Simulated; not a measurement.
# Pb2O7N2F2, r2SCAN: a self-consistent calculation at fixed positions

Program: an electronic-structure code (development build), plane waves with its own PAW datasets. The cell is strained, with displaced atoms. It was generated, and needn't be a real material.

## Input

Lengths are in Å, energies in eV and positions fractional. Keys for the starting density, mixing and convergence are left out.

```yaml
crystal:
  lattice:
    - [-5.178657, 0.00889, -0.04136]
    - [0.039261, 0.042935, 4.960826]
    - [0.006686, 7.783261, 2.546271]
  atoms:
    - { symbol: Pb, position: [0.995694, 0.119635, 0.755081] }
    - { symbol: Pb, position: [0.002773, 0.882449, 0.241484] }
    - { symbol: O, position: [0.511264, 0.281449, 0.760181] }
    - { symbol: O, position: [0.501, 0.054529, 0.231066] }
    - { symbol: O, position: [0.286832, 0.678779, 0.622173] }
    - { symbol: O, position: [0.713385, 0.31454, 0.373383] }
    - { symbol: O, position: [0.70858, 0.69177, 0.621839] }
    - { symbol: O, position: [0.289784, 0.303432, 0.373261] }
    - { symbol: "N", position: [0.499732, 0.555961, 0.67297] }
    - { symbol: "N", position: [0.505502, 0.227031, 0.324337] }
    - { symbol: F, position: [0.74446, 0.760995, 0.005478] }
    - { symbol: F, position: [0.254697, 0.769686, 0.004617] }
    - { symbol: O, position: [0.997203, 0.2888, 0.000673] }
kpoints:
  mp_grid: { grid: [4, 4, 3], shift: [0.0, 0.0, 0.0] }
magnetization:
  spin_polarized: false
scf:
  occupations: { method: fermi_dirac, width: 0.0256 }
  lower_state_search: "off"
hamiltonian:
  pseudopotentials: { kind: paw }
  xc: r2scan
basis:
  ecutwfc: 500
```

## Result

- Free energy: -30194.4137 eV per cell, -2322.6472 eV per atom (its zero depends on the PAW datasets)
- Energy extrapolated to zero smearing: -30194.3935 eV per cell
- Valence electrons: 94
- k-points at the start of the run: 26
- Spin: not polarised

Electrons near each atom are the smooth valence density's integral over a sphere (radii in Å: Pb 1.40, O 0.95, N 1.02, F 0.96). The spheres may overlap, only waves up to 11 Å⁻¹ are summed, and the values aren't ionic charges.

| Atom | Electrons |
|---|---|
| Pb 1 | 11.67 |
| Pb 2 | 11.70 |
| O 3 | 5.81 |
| O 4 | 5.82 |
| O 5 | 5.91 |
| O 6 | 5.91 |
| O 7 | 5.93 |
| O 8 | 5.87 |
| N 9 | 6.38 |
| N 10 | 6.33 |
| F 11 | 6.56 |
| F 12 | 6.56 |
| O 13 | 5.31 |

Long-wave Fourier components of the smooth valence density, as its integral over the cell times exp(-iG·r), in electrons:

| h k l | d, Å | Re | Im |
|---|---|---|---|
| 0 0 1 | 7.761 | 1.12 | -0.70 |
| 1 0 0 | 5.178 | 2.40 | 0.72 |
| 0 1 1 | 4.748 | 7.56 | -1.83 |
| 0 1 0 | 4.701 | 7.82 | -2.15 |
| 1 0 1 | 4.315 | 11.0 | 0.07 |
| 1 0 -1 | 4.300 | 12.1 | 0.06 |
| 0 0 2 | 3.880 | -14.6 | -1.81 |
| 0 1 2 | 3.611 | 8.54 | 17.1 |
| 0 1 -1 | 3.550 | 8.63 | 16.4 |
| 1 -1 -1 | 3.525 | 12.1 | -3.32 |
| 1 -1 0 | 3.509 | 11.5 | -3.53 |
| 1 1 1 | 3.475 | 11.1 | 3.12 |
| 1 1 0 | 3.453 | 12.4 | 3.00 |
| 1 0 2 | 3.111 | 0.72 | -0.12 |

This state isn't known to be the ground state.
